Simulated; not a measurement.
# Te2SbAg, BLYP: a self-consistent calculation at fixed positions

Program: an electronic-structure code (development build), plane waves with its own PAW datasets. The cell is a known structure type with other elements put in, at an estimated volume, with no exact symmetry. It was generated, and needn't be a real material.

## Input

Lengths are in Å, energies in eV and positions fractional. Keys for the starting density, mixing and convergence are left out.

```yaml
crystal:
  lattice:
    - [2.09891049, 3.57794965, -0.04506274]
    - [-2.12561571, 3.5933686, -0.05093687]
    - [0.01921318, -2.48773055, 7.40923085]
  atoms:
    - { symbol: Te, position: [0.214923, 0.281236, 0.733828] }
    - { symbol: Te, position: [0.745369, 0.755257, 0.267396] }
    - { symbol: Sb, position: [0.499272, 0.493592, 0.494367] }
    - { symbol: Ag, position: [0.010392, 0.99547, 0.02743] }
kpoints:
  mp_grid: { grid: [5, 5, 3], shift: [0.0, 0.0, 0.0] }
magnetization:
  spin_polarized: false
scf:
  occupations: { method: fermi_dirac, width: 0.0415 }
  lower_state_search: "off"
hamiltonian:
  pseudopotentials: { kind: paw }
  xc: blyp
basis:
  ecutwfc: 420
```

## Result

- Free energy: -28100.8906 eV per cell, -7025.2227 eV per atom (its zero depends on the PAW datasets)
- Energy extrapolated to zero smearing: -28100.8871 eV per cell
- Valence electrons: 66
- k-points at the start of the run: 38
- Spin: not polarised

Electrons near each atom are the smooth valence density's integral over a sphere (radii in Å: Te 1.40, Sb 1.40, Ag 1.40). The spheres may overlap, only waves up to 11 Å⁻¹ are summed, and the values aren't ionic charges.

| Atom | Electrons |
|---|---|
| Te 1 | 14.14 |
| Te 2 | 14.20 |
| Sb 3 | 13.06 |
| Ag 4 | 17.91 |

Long-wave Fourier components of the smooth valence density, as the integral over the cell of the density times exp(-iG·r), in electrons:

| h k l | d, Å | Re | Im |
|---|---|---|---|
| 0 0 1 | 7.375 | 0.91 | -3.46 |
| 0 0 2 | 3.688 | 2.16 | -3.98 |
| 0 1 0 | 3.593 | 2.32 | 0.23 |
| 1 0 0 | 3.574 | 6.07 | -0.74 |
| 1 1 -1 | 3.553 | 5.88 | 1.83 |
| 0 1 -1 | 3.484 | 2.82 | 5.14 |
| 1 0 -1 | 3.459 | 2.69 | -1.52 |
| 1 1 0 | 3.384 | 2.62 | -0.29 |
| 1 1 -2 | 3.045 | 39.8 | 3.99 |
| 0 1 1 | 3.025 | 40.3 | -3.40 |
| 1 0 1 | 3.018 | 39.6 | -0.41 |
| 0 1 -2 | 2.838 | 8.00 | 4.15 |
| 1 0 -2 | 2.821 | 5.27 | 4.16 |
| 1 1 1 | 2.750 | 5.46 | -3.12 |

This state isn't known to be the ground state.
